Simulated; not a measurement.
# Mn2P2, r2SCAN: a self-consistent calculation at fixed positions

Program: an electronic-structure code (development build), plane waves with its own PAW datasets. The cell is a known structure type with other elements put in, at an estimated volume. It was generated, and needn't be a real material.

## Input

Lengths are in Å, energies in eV and positions fractional. Keys for the starting density, mixing and convergence are left out.

```yaml
crystal:
  lattice:
    - [2.77233445, 2.77233445, 0.0]
    - [-2.77233445, 2.77233445, 0.0]
    - [0.0, 0.0, 5.5446689]
  atoms:
    - { symbol: Mn, position: [0.0, 0.0, 0.0], spin: 4.5 }
    - { symbol: Mn, position: [0.5, 0.5, 0.5], spin: 4.5 }
    - { symbol: P, position: [0.5, 0.0, 0.25] }
    - { symbol: P, position: [0.0, 0.5, 0.75] }
kpoints:
  mp_grid: { grid: [5, 5, 3], shift: [0.0, 0.0, 0.5] }
magnetization:
  spin_polarized: true
scf:
  occupations: { method: fermi_dirac }
hamiltonian:
  pseudopotentials: { kind: paw }
  xc: r2scan
basis:
  ecutwfc: 500
```

## Result

- Free energy: -9327.2100 eV per cell, -2331.8025 eV per atom (its zero depends on the PAW datasets)
- Energy extrapolated to zero smearing: -9327.1851 eV per cell
- Valence electrons: 40
- k-points at the start of the run: 12
- Spin: collinear
- Total spin moment of the cell: about 8.0 μB

Electrons near each atom are the smooth valence density's integral over a sphere (radii in Å: Mn 1.40, P 1.39). The spheres may overlap, only waves up to 11 Å⁻¹ are summed, and the values aren't ionic charges. The spin moments are the program's own, from other spheres that don't overlap.

| Atom | Electrons | Spin moment, μB |
|---|---|---|
| Mn 1 | 14.22 | 3.83 |
| Mn 2 | 14.22 | 3.83 |
| P 3 | 4.64 | -0.21 |
| P 4 | 4.64 | -0.21 |

Long-wave Fourier components of the smooth valence density, as the integral over the cell of the density times exp(-iG·r), in electrons:

| h k l | d, Å | Re | Im |
|---|---|---|---|
| 0 1 1 | 3.201 | 21.3 | -4.14 |
| 0 1 -1 | 3.201 | 21.3 | 4.14 |
| 1 0 1 | 3.201 | 21.3 | 4.14 |
| 1 0 -1 | 3.201 | 21.3 | -4.14 |
| 0 0 2 | 2.772 | 16.7 | 0.00 |
| 1 1 0 | 2.772 | 16.7 | 0.00 |
| 1 -1 0 | 2.772 | 16.7 | 0.00 |
| 0 2 0 | 1.960 | 15.2 | 0.00 |
| 1 1 2 | 1.960 | 15.2 | 0.00 |
| 1 1 -2 | 1.960 | 15.2 | 0.00 |
| 1 -1 2 | 1.960 | 15.2 | 0.00 |
| 1 -1 -2 | 1.960 | 15.2 | 0.00 |
| 2 0 0 | 1.960 | 15.2 | 0.00 |
| 0 1 3 | 1.672 | 12.2 | -0.26 |

This state isn't known to be the ground state.
